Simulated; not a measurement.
# Cu2Ni4S8, a composed functional: a self-consistent calculation at fixed positions

Program: an electronic-structure code (development build), plane waves with its own PAW datasets. The cell is a known structure type with other elements put in, then strained and with its atoms displaced. It was generated, and needn't be a real material.

## Input

Lengths are in Å, energies in eV and positions fractional. Keys for the starting density, mixing and convergence are left out.

```yaml
crystal:
  lattice:
    - [0.017214, 4.726345, 4.68834]
    - [4.67417, 0.043748, 4.661805]
    - [4.702721, 4.728362, 0.015197]
  atoms:
    - { symbol: Cu, position: [0.992295, 0.001092, 0.008403] }
    - { symbol: Cu, position: [0.24777, 0.250899, 0.250013] }
    - { symbol: Ni, position: [0.624144, 0.622371, 0.621087] }
    - { symbol: Ni, position: [0.119374, 0.628839, 0.624617] }
    - { symbol: Ni, position: [0.624695, 0.624364, 0.127207] }
    - { symbol: Ni, position: [0.627823, 0.120801, 0.628476] }
    - { symbol: S, position: [0.378919, 0.381504, 0.385585] }
    - { symbol: S, position: [0.40571, 0.860028, 0.874192] }
    - { symbol: S, position: [0.390339, 0.38126, 0.844549] }
    - { symbol: S, position: [0.870536, 0.404736, 0.861824] }
    - { symbol: S, position: [0.847945, 0.380693, 0.379551] }
    - { symbol: S, position: [0.871624, 0.864273, 0.865478] }
    - { symbol: S, position: [0.383367, 0.85042, 0.38021] }
    - { symbol: S, position: [0.875105, 0.866517, 0.390928] }
kpoints:
  mp_grid: { grid: [4, 4, 4], shift: [0.5, 0.5, 0.5] }
magnetization:
  spin_polarized: false
scf:
  occupations: { method: cold, width: 0.1012 }
  lower_state_search: "off"
hamiltonian:
  pseudopotentials: { kind: paw }
  xc: { exchange: rpw86, correlation: lyp }
basis:
  ecutwfc: 420
```

## Result

- Free energy: -44119.0407 eV per cell, -3151.3601 eV per atom (its zero depends on the PAW datasets)
- Energy extrapolated to zero smearing: -44119.0435 eV per cell
- Valence electrons: 158
- k-points at the start of the run: 32
- Spin: not polarised

Electrons near each atom are the smooth valence density's integral over a sphere (radii in Å: Cu 1.40, Ni 1.38, S 1.32). The spheres may overlap, only waves up to 11 Å⁻¹ are summed, and the values aren't ionic charges.

| Atom | Electrons |
|---|---|
| Cu 1 | 19.30 |
| Cu 2 | 19.27 |
| Ni 3 | 18.16 |
| Ni 4 | 18.26 |
| Ni 5 | 18.26 |
| Ni 6 | 18.20 |
| S 7 | 5.53 |
| S 8 | 5.52 |
| S 9 | 5.55 |
| S 10 | 5.57 |
| S 11 | 5.58 |
| S 12 | 5.56 |
| S 13 | 5.58 |
| S 14 | 5.61 |

Long-wave Fourier components of the smooth valence density, as its integral over the cell times exp(-iG·r), in electrons:

| h k l | d, Å | Re | Im |
|---|---|---|---|
| 1 1 1 | 5.438 | -8.90 | -7.74 |
| 0 0 1 | 5.415 | -7.90 | 6.41 |
| 1 0 0 | 5.412 | -6.89 | 9.06 |
| 0 1 0 | 5.371 | -7.68 | 8.15 |
| 1 0 1 | 4.705 | -0.84 | -0.22 |
| 0 1 1 | 4.680 | 0.65 | -0.87 |
| 1 1 0 | 4.667 | 0.27 | 0.63 |
| 1 1 2 | 3.334 | 30.6 | -2.06 |
| 2 1 1 | 3.329 | 30.6 | -1.43 |
| 1 0 -1 | 3.309 | 30.4 | 1.19 |
| 1 -1 0 | 3.302 | 30.6 | 0.52 |
| 1 2 1 | 3.300 | 30.5 | -1.25 |
| 0 1 -1 | 3.299 | 30.5 | 0.01 |
| 2 1 2 | 2.848 | 34.0 | -30.9 |

This state isn't known to be the ground state.
